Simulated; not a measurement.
# Ca4Zr2S6, a composed functional: a self-consistent calculation at fixed positions

Program: an electronic-structure code (development build), plane waves with its own PAW datasets. The cell is a known structure type with other elements put in, at an estimated volume. It was generated, and needn't be a real material.

## Input

Lengths are in Å, energies in eV and positions fractional. Keys for the starting density, mixing and convergence are left out.

```yaml
crystal:
  lattice:
    - [6.773367, 0.0, 0.0]
    - [3.386683, -5.873511, 0.0]
    - [2.288645, 0.0, -6.719013]
  atoms:
    - { symbol: Ca, position: [0.0, 0.0, 0.0] }
    - { symbol: Ca, position: [0.1571, 0.6858, 0.5] }
    - { symbol: Ca, position: [0.8429, 0.3142, 0.5] }
    - { symbol: Zr, position: [0.66845, 0.6631, 0.0] }
    - { symbol: Zr, position: [0.33155, 0.3369, 0.0] }
    - { symbol: Ca, position: [0.5, 0.0, 0.5] }
    - { symbol: S, position: [0.92427, 0.6392, 0.22441] }
    - { symbol: S, position: [0.43653, 0.6392, 0.77559] }
    - { symbol: S, position: [0.07573, 0.3608, 0.77559] }
    - { symbol: S, position: [0.56347, 0.3608, 0.22441] }
    - { symbol: S, position: [0.28513, 0.0, 0.22275] }
    - { symbol: S, position: [0.71487, 0.0, 0.77725] }
kpoints:
  mp_grid: { grid: [3, 3, 3], shift: [0.0, 0.0, 0.0] }
magnetization:
  spin_polarized: false
scf:
  occupations: { method: fermi_dirac }
  lower_state_search: "off"
hamiltonian:
  pseudopotentials: { kind: paw }
  xc: { exchange: rpbe, correlation: pbe }
basis:
  ecutwfc: 420
```

## Result

- Free energy: -21120.1764 eV per cell, -1760.0147 eV per atom (its zero depends on the PAW datasets)
- Energy extrapolated to zero smearing: -21120.0658 eV per cell
- Valence electrons: 100
- k-points at the start of the run: 10
- Spin: not polarised

Electrons near each atom are the smooth valence density's integral over a sphere (radii in Å: Ca 1.40, Zr 1.40, S 1.32). The spheres may overlap, only waves up to 11 Å⁻¹ are summed, and the values aren't ionic charges.

| Atom | Electrons |
|---|---|
| Ca 1 | 8.48 |
| Ca 2 | 8.43 |
| Ca 3 | 8.43 |
| Zr 4 | 10.00 |
| Zr 5 | 10.00 |
| Ca 6 | 8.44 |
| S 7 | 5.44 |
| S 8 | 5.44 |
| S 9 | 5.44 |
| S 10 | 5.44 |
| S 11 | 5.45 |
| S 12 | 5.45 |

Long-wave Fourier components of the smooth valence density, as its integral over the cell times exp(-iG·r), in electrons:

| h k l | d, Å | Re | Im |
|---|---|---|---|
| 0 0 1 | 6.719 | 8.25 | 0.00 |
| 0 1 0 | 5.873 | -2.82 | 0.00 |
| 1 0 0 | 5.628 | -2.79 | 0.00 |
| 1 1 0 | 5.628 | -2.79 | 0.00 |
| 1 0 1 | 5.080 | -3.41 | 0.00 |
| 1 1 1 | 5.080 | -3.41 | 0.00 |
| 0 1 1 | 4.422 | -3.22 | 0.00 |
| 0 1 -1 | 4.422 | -3.22 | 0.00 |
| 1 0 -1 | 3.816 | -0.67 | 0.00 |
| 1 1 -1 | 3.816 | -0.67 | 0.00 |
| 0 0 2 | 3.360 | 19.5 | 0.00 |
| 2 1 1 | 3.342 | -0.20 | 0.00 |
| 1 2 0 | 3.342 | 0.38 | 0.00 |
| 1 -1 0 | 3.342 | 0.38 | 0.00 |

This state isn't known to be the ground state.
